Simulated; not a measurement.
# In4As4Ca2, revPBE: a self-consistent calculation at fixed positions

Program: an electronic-structure code (development build), plane waves with its own PAW datasets. The cell is disordered. It was generated, and needn't be a real material.

## Input

Lengths are in Å, energies in eV and positions fractional. Keys for the starting density, mixing and convergence are left out.

```yaml
crystal:
  lattice:
    - [6.506479, 0.275622, 0.668703]
    - [-1.47629, 6.920282, -0.389342]
    - [-1.676314, -0.553049, 6.237301]
  atoms:
    - { symbol: In, position: [0.347102, 0.889389, 0.70056] }
    - { symbol: In, position: [0.742739, 0.537312, 0.340251] }
    - { symbol: In, position: [0.052257, 0.513664, 0.741375] }
    - { symbol: In, position: [0.284205, 0.543318, 0.367033] }
    - { symbol: As, position: [0.496148, 0.195141, 0.458947] }
    - { symbol: As, position: [0.645235, 0.143263, 0.048451] }
    - { symbol: As, position: [0.754114, 0.776394, 0.742267] }
    - { symbol: As, position: [0.019446, 0.759125, 0.115696] }
    - { symbol: Ca, position: [0.1615, 0.171924, 0.011109] }
    - { symbol: Ca, position: [0.947639, 0.078796, 0.463428] }
kpoints:
  mp_grid: { grid: [3, 3, 3], shift: [0.0, 0.5, 0.0] }
magnetization:
  spin_polarized: false
scf:
  occupations: { method: gaussian, width: 0.1946 }
  lower_state_search: "off"
hamiltonian:
  pseudopotentials: { kind: paw }
  xc: revpbe
basis:
  ecutwfc: 420
```

## Result

- Free energy: -45497.7642 eV per cell, -4549.7764 eV per atom (its zero depends on the PAW datasets)
- Energy extrapolated to zero smearing: -45497.7158 eV per cell
- Valence electrons: 132
- k-points at the start of the run: 14
- Spin: not polarised

Electrons near each atom are the smooth valence density's integral over a sphere (radii in Å: In 1.40, As 1.40, Ca 1.40). The spheres may overlap, only waves up to 11 Å⁻¹ are summed, and the values aren't ionic charges.

| Atom | Electrons |
|---|---|
| In 1 | 11.41 |
| In 2 | 11.36 |
| In 3 | 11.42 |
| In 4 | 11.40 |
| As 5 | 13.80 |
| As 6 | 13.77 |
| As 7 | 13.84 |
| As 8 | 13.89 |
| Ca 9 | 8.40 |
| Ca 10 | 8.39 |

Long-wave Fourier components of the smooth valence density, as its integral over the cell times exp(-iG·r), in electrons:

| h k l | d, Å | Re | Im |
|---|---|---|---|
| 0 1 0 | 6.937 | 3.05 | 5.99 |
| 0 0 1 | 6.355 | -8.08 | -1.37 |
| 1 0 0 | 6.345 | 5.56 | 5.33 |
| 1 -1 0 | 5.193 | -10.1 | -16.8 |
| 0 1 -1 | 4.975 | 25.6 | -6.88 |
| 1 0 -1 | 4.957 | 12.4 | 1.54 |
| 0 1 1 | 4.442 | -3.29 | 11.5 |
| 1 1 0 | 4.297 | -13.0 | 23.3 |
| 1 -1 -1 | 4.150 | 7.42 | 1.06 |
| 1 0 1 | 4.134 | 14.9 | 4.86 |
| 1 1 -1 | 3.926 | -17.1 | 29.1 |
| 1 -1 1 | 3.904 | -15.8 | -7.19 |
| 0 2 0 | 3.468 | -7.51 | -24.4 |
| 1 -2 0 | 3.317 | -2.48 | -12.2 |

This state isn't known to be the ground state.
